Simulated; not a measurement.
# Cr2O2Cl2, PBE: a self-consistent calculation at fixed positions

Program: an electronic-structure code (development build), plane waves with its own PAW datasets. The cell is a known structure type with other elements put in, then strained and with its atoms displaced. It was generated, and needn't be a real material.

## Input

Lengths are in Å, energies in eV and positions fractional. Keys for the starting density, mixing and convergence are left out.

```yaml
crystal:
  lattice:
    - [3.841841, -0.000103, -0.000768]
    - [-8.7e-05, 3.220003, 0.006073]
    - [-0.001662, 0.01571, 8.325595]
  atoms:
    - { symbol: Cr, position: [0.284475, 0.26359, 0.105155] }
    - { symbol: Cr, position: [0.781739, 0.725709, 0.888863] }
    - { symbol: O, position: [0.258743, 0.774478, 0.978503] }
    - { symbol: O, position: [0.770008, 0.264635, 0.028936] }
    - { symbol: Cl, position: [0.258129, 0.697108, 0.309312] }
    - { symbol: Cl, position: [0.775259, 0.273222, 0.695181] }
kpoints:
  mp_grid: { grid: [5, 6, 2], shift: [0.0, 0.0, 0.5] }
magnetization:
  spin_polarized: false
scf:
  occupations: { method: fermi_dirac }
  lower_state_search: "off"
hamiltonian:
  pseudopotentials: { kind: paw }
  xc: pbe
basis:
  ecutwfc: 420
```

## Result

- Free energy: -10050.6443 eV per cell, -1675.1074 eV per atom (its zero depends on the PAW datasets)
- Energy extrapolated to zero smearing: -10050.4400 eV per cell
- Valence electrons: 54
- k-points at the start of the run: 30
- Spin: not polarised

Electrons near each atom are the smooth valence density's integral over a sphere (radii in Å: Cr 1.40, O 0.95, Cl 1.28). The spheres may overlap, only waves up to 11 Å⁻¹ are summed, and the values aren't ionic charges.

| Atom | Electrons |
|---|---|
| Cr 1 | 14.05 |
| Cr 2 | 13.95 |
| O 3 | 5.74 |
| O 4 | 5.73 |
| Cl 5 | 6.27 |
| Cl 6 | 6.30 |

Long-wave Fourier components of the smooth valence density, as its integral over the cell times exp(-iG·r), in electrons:

| h k l | d, Å | Re | Im |
|---|---|---|---|
| 0 0 1 | 8.326 | 27.2 | 0.16 |
| 0 0 2 | 4.163 | 7.02 | -0.05 |
| 1 0 0 | 3.842 | 0.68 | -0.02 |
| 1 0 -1 | 3.489 | 18.7 | -3.44 |
| 1 0 1 | 3.488 | -18.7 | 3.19 |
| 0 1 0 | 3.220 | -3.89 | -0.29 |
| 0 1 1 | 3.007 | -7.47 | 0.02 |
| 0 1 -1 | 2.999 | 5.74 | -0.66 |
| 1 0 -2 | 2.824 | 10.3 | -3.83 |
| 1 0 2 | 2.823 | -10.6 | 2.06 |
| 0 0 3 | 2.775 | 4.94 | -1.21 |
| 0 1 2 | 2.552 | -21.0 | -0.95 |
| 0 1 -2 | 2.542 | 22.6 | 0.24 |
| 1 -1 0 | 2.468 | 3.19 | -3.19 |

This state isn't known to be the ground state.
